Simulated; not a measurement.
# Hf4CuSi3, r2SCAN +U: a self-consistent calculation at fixed positions

Program: an electronic-structure code (development build), plane waves with its own PAW datasets. The cell is a crystal's, with a point defect. It was generated, and needn't be a real material.

## Input

Lengths are in Å, energies in eV and positions fractional. Keys for the starting density, mixing and convergence are left out.

```yaml
crystal:
  lattice:
    - [-0.037309, 3.776065, -0.119119]
    - [4.845693, -1.93626, 0.119914]
    - [-2.012241, 2.165387, -8.488809]
  atoms:
    - { symbol: Hf, position: [0.067406, 0.847058, 0.65393] }
    - { symbol: Hf, position: [0.866103, 0.16256, 0.380544] }
    - { symbol: Hf, position: [0.716969, 0.335577, 0.850467] }
    - { symbol: Hf, position: [0.239239, 0.699719, 0.164558] }
    - { symbol: Cu, position: [0.005946, 0.022257, 0.019462], spin: 1.0 }
    - { symbol: Si, position: [0.51484, 0.431293, 0.59987] }
    - { symbol: Si, position: [0.60654, 0.599833, 0.388036] }
    - { symbol: Si, position: [0.482626, 0.836199, 0.868808] }
kpoints:
  mp_grid: { grid: [5, 4, 2], shift: [0.5, 0.5, 0.5] }
magnetization:
  spin_polarized: true
scf:
  occupations: { method: cold, width: 0.0367 }
hamiltonian:
  pseudopotentials: { kind: paw }
  xc: r2scan
  hubbard:
    projectors: all-electron-ortho-atomic
    sites: [{ species: Cu, l: d, u_eff: 4.65 }]
basis:
  ecutwfc: 500
```

## Result

- Free energy: -71481.3223 eV per cell, -8935.1653 eV per atom (its zero depends on the PAW datasets)
- Energy extrapolated to zero smearing: -71481.3225 eV per cell
- Valence electrons: 135
- k-points at the start of the run: 20
- Spin: collinear
- Total spin moment of the cell: about 0.2 μB

Electrons near each atom are the smooth valence density's integral over a sphere (radii in Å: Hf 1.40, Cu 1.40, Si 1.40). The spheres may overlap, only waves up to 11 Å⁻¹ are summed, and the values aren't ionic charges. The spin moments are the program's own, from other spheres that don't overlap.

| Atom | Electrons | Spin moment, μB |
|---|---|---|
| Hf 1 | 24.13 | 0.01 |
| Hf 2 | 24.00 | 0.03 |
| Hf 3 | 23.93 | 0.02 |
| Hf 4 | 23.80 | 0.05 |
| Cu 5 | 18.79 | 0.01 |
| Si 6 | 3.92 | 0.00 |
| Si 7 | 3.64 | 0.00 |
| Si 8 | 3.87 | 0.00 |

Eigenvalues of the Hubbard occupation matrices (spin up; spin down):

- Cu 5 3d: 0.97 0.97 0.97 0.98 0.98; 0.97 0.97 0.97 0.98 0.98

Long-wave Fourier components of the smooth valence density, as its integral over the cell times exp(-iG·r), in electrons:

| h k l | d, Å | Re | Im |
|---|---|---|---|
| 0 0 1 | 8.392 | 10.3 | 2.27 |
| 0 1 0 | 4.684 | 19.9 | 1.37 |
| 0 1 -1 | 4.589 | -9.51 | 3.52 |
| 0 0 2 | 4.196 | -5.31 | 1.10 |
| 0 1 1 | 3.724 | 0.45 | -0.53 |
| 0 1 -2 | 3.585 | -42.5 | -5.55 |
| 1 -1 1 | 3.535 | 38.8 | 3.70 |
| 1 0 0 | 3.441 | 38.4 | 6.46 |
| 1 0 1 | 3.397 | -18.5 | -7.92 |
| 1 -1 0 | 3.332 | -16.4 | -6.68 |
| 1 -1 2 | 3.189 | 6.33 | 0.55 |
| 1 0 -1 | 3.007 | 9.87 | -4.16 |
| 1 0 2 | 2.920 | -41.1 | -5.97 |
| 0 1 2 | 2.806 | 67.4 | -17.7 |

This state isn't known to be the ground state.
